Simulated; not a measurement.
# Be6In2Co2, PBE: a self-consistent calculation at fixed positions

Program: an electronic-structure code (development build), plane waves with its own PAW datasets. The cell is a known structure type with other elements put in, then strained and with its atoms displaced. It was generated, and needn't be a real material.

## Input

Lengths are in Å, energies in eV and positions fractional. Keys for the starting density, mixing and convergence are left out.

```yaml
crystal:
  lattice:
    - [2.456136, 2.616051, 3.643302]
    - [5.02588, 0.077705, -0.042486]
    - [-2.377409, 2.501414, -3.615561]
  atoms:
    - { symbol: Be, position: [0.69337, 0.242591, 0.685131] }
    - { symbol: Be, position: [0.311222, 0.744386, 0.301598] }
    - { symbol: In, position: [0.248949, 0.246996, 0.258273] }
    - { symbol: In, position: [0.753055, 0.754651, 0.755642] }
    - { symbol: Be, position: [0.256714, 0.808237, 0.809818] }
    - { symbol: Be, position: [0.806419, 0.707935, 0.261375] }
    - { symbol: Be, position: [0.736609, 0.20068, 0.186977] }
    - { symbol: Be, position: [0.200747, 0.292169, 0.734489] }
    - { symbol: Co, position: [0.497191, 0.494401, 0.986359] }
    - { symbol: Co, position: [0.994148, 0.993679, 0.487154] }
kpoints:
  mp_grid: { grid: [4, 4, 4], shift: [0.0, 0.5, 0.5] }
magnetization:
  spin_polarized: false
scf:
  occupations: { method: fermi_dirac }
  lower_state_search: "off"
hamiltonian:
  pseudopotentials: { kind: paw }
  xc: pbe
basis:
  ecutwfc: 420
```

## Result

- Free energy: -21993.2486 eV per cell, -2199.3249 eV per atom (its zero depends on the PAW datasets)
- Energy extrapolated to zero smearing: -21993.2032 eV per cell
- Valence electrons: 72
- k-points at the start of the run: 32
- Spin: not polarised

Electrons near each atom are the smooth valence density's integral over a sphere (radii in Å: Be 1.31, In 1.40, Co 1.39). The spheres may overlap, only waves up to 11 Å⁻¹ are summed, and the values aren't ionic charges.

| Atom | Electrons |
|---|---|
| Be 1 | 3.42 |
| Be 2 | 3.26 |
| In 3 | 11.95 |
| In 4 | 11.92 |
| Be 5 | 3.61 |
| Be 6 | 3.54 |
| Be 7 | 3.73 |
| Be 8 | 3.35 |
| Co 9 | 18.21 |
| Co 10 | 18.23 |

Long-wave Fourier components of the smooth valence density, as its integral over the cell times exp(-iG·r), in electrons:

| h k l | d, Å | Re | Im |
|---|---|---|---|
| 1 0 0 | 4.211 | 0.01 | 0.28 |
| 0 1 0 | 4.206 | 0.63 | 0.04 |
| 0 0 1 | 4.167 | -0.31 | 0.05 |
| 1 1 -1 | 4.071 | 0.87 | -0.39 |
| 1 0 -1 | 3.650 | -12.0 | 2.15 |
| 1 1 0 | 3.640 | 11.8 | 2.10 |
| 0 1 -1 | 3.529 | -11.9 | 1.88 |
| 0 1 1 | 2.600 | -35.5 | -2.10 |
| 1 -1 0 | 2.579 | 35.5 | -0.27 |
| 1 0 1 | 2.558 | -35.1 | -1.93 |
| 2 1 -1 | 2.555 | -35.4 | -0.63 |
| 1 2 -1 | 2.511 | -34.9 | -0.88 |
| 1 1 -2 | 2.497 | 34.7 | -1.33 |
| 1 -1 -1 | 2.220 | -0.05 | -0.21 |

This state isn't known to be the ground state.
